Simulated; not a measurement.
# K2Te2Pd2, a composed functional: a self-consistent calculation at fixed positions

Program: an electronic-structure code (development build), plane waves with its own PAW datasets. The cell is a known structure type with other elements put in, then strained and with its atoms displaced. It was generated, and needn't be a real material.

## Input

Lengths are in Å, energies in eV and positions fractional. Keys for the starting density, mixing and convergence are left out.

```yaml
crystal:
  lattice:
    - [3.221836, 4.020829, -0.002604]
    - [3.215823, -4.016013, -0.005343]
    - [0.008164, -0.002254, -6.634833]
  atoms:
    - { symbol: K, position: [0.347932, 0.641928, 0.771634] }
    - { symbol: K, position: [0.621634, 0.341022, 0.234195] }
    - { symbol: Te, position: [0.787707, 0.23078, 0.763631] }
    - { symbol: Te, position: [0.208763, 0.79781, 0.241938] }
    - { symbol: Pd, position: [0.017292, 0.987944, 0.003712] }
    - { symbol: Pd, position: [0.015366, 0.02154, 0.514902] }
kpoints:
  mp_grid: { grid: [4, 4, 3], shift: [0.5, 0.0, 0.0] }
magnetization:
  spin_polarized: false
scf:
  occupations: { method: fermi_dirac }
  lower_state_search: "off"
hamiltonian:
  pseudopotentials: { kind: paw }
  xc: { exchange: r2scan, correlation: pbe }
basis:
  ecutwfc: 500
```

## Result

- Free energy: -31045.9029 eV per cell, -5174.3171 eV per atom (its zero depends on the PAW datasets)
- Energy extrapolated to zero smearing: -31045.8263 eV per cell
- Valence electrons: 86
- k-points at the start of the run: 24
- Spin: not polarised

Electrons near each atom are the smooth valence density's integral over a sphere (radii in Å: K 1.40, Te 1.40, Pd 1.40). The spheres may overlap, only waves up to 11 Å⁻¹ are summed, and the values aren't ionic charges.

| Atom | Electrons |
|---|---|
| K 1 | 7.88 |
| K 2 | 7.88 |
| Te 3 | 14.35 |
| Te 4 | 14.54 |
| Pd 5 | 17.62 |
| Pd 6 | 17.38 |

Long-wave Fourier components of the smooth valence density, as its integral over the cell times exp(-iG·r), in electrons:

| h k l | d, Å | Re | Im |
|---|---|---|---|
| 0 0 1 | 6.635 | 3.79 | 1.10 |
| 1 0 0 | 5.028 | 27.7 | -3.93 |
| 0 1 0 | 5.021 | 27.6 | -1.83 |
| 1 -1 0 | 4.018 | 4.07 | -4.26 |
| 1 0 1 | 4.010 | -13.5 | 1.58 |
| 0 1 1 | 4.008 | 12.3 | 1.06 |
| 1 0 -1 | 4.005 | 12.5 | -1.67 |
| 0 1 -1 | 3.999 | -13.2 | 4.25 |
| 1 -1 -1 | 3.438 | 18.3 | -2.19 |
| 1 -1 1 | 3.436 | -21.8 | -3.16 |
| 0 0 2 | 3.317 | -5.98 | -1.85 |
| 1 1 0 | 3.219 | 54.6 | -3.23 |
| 1 1 1 | 2.899 | 4.44 | 3.04 |
| 1 1 -1 | 2.893 | 0.99 | 1.49 |

This state isn't known to be the ground state.
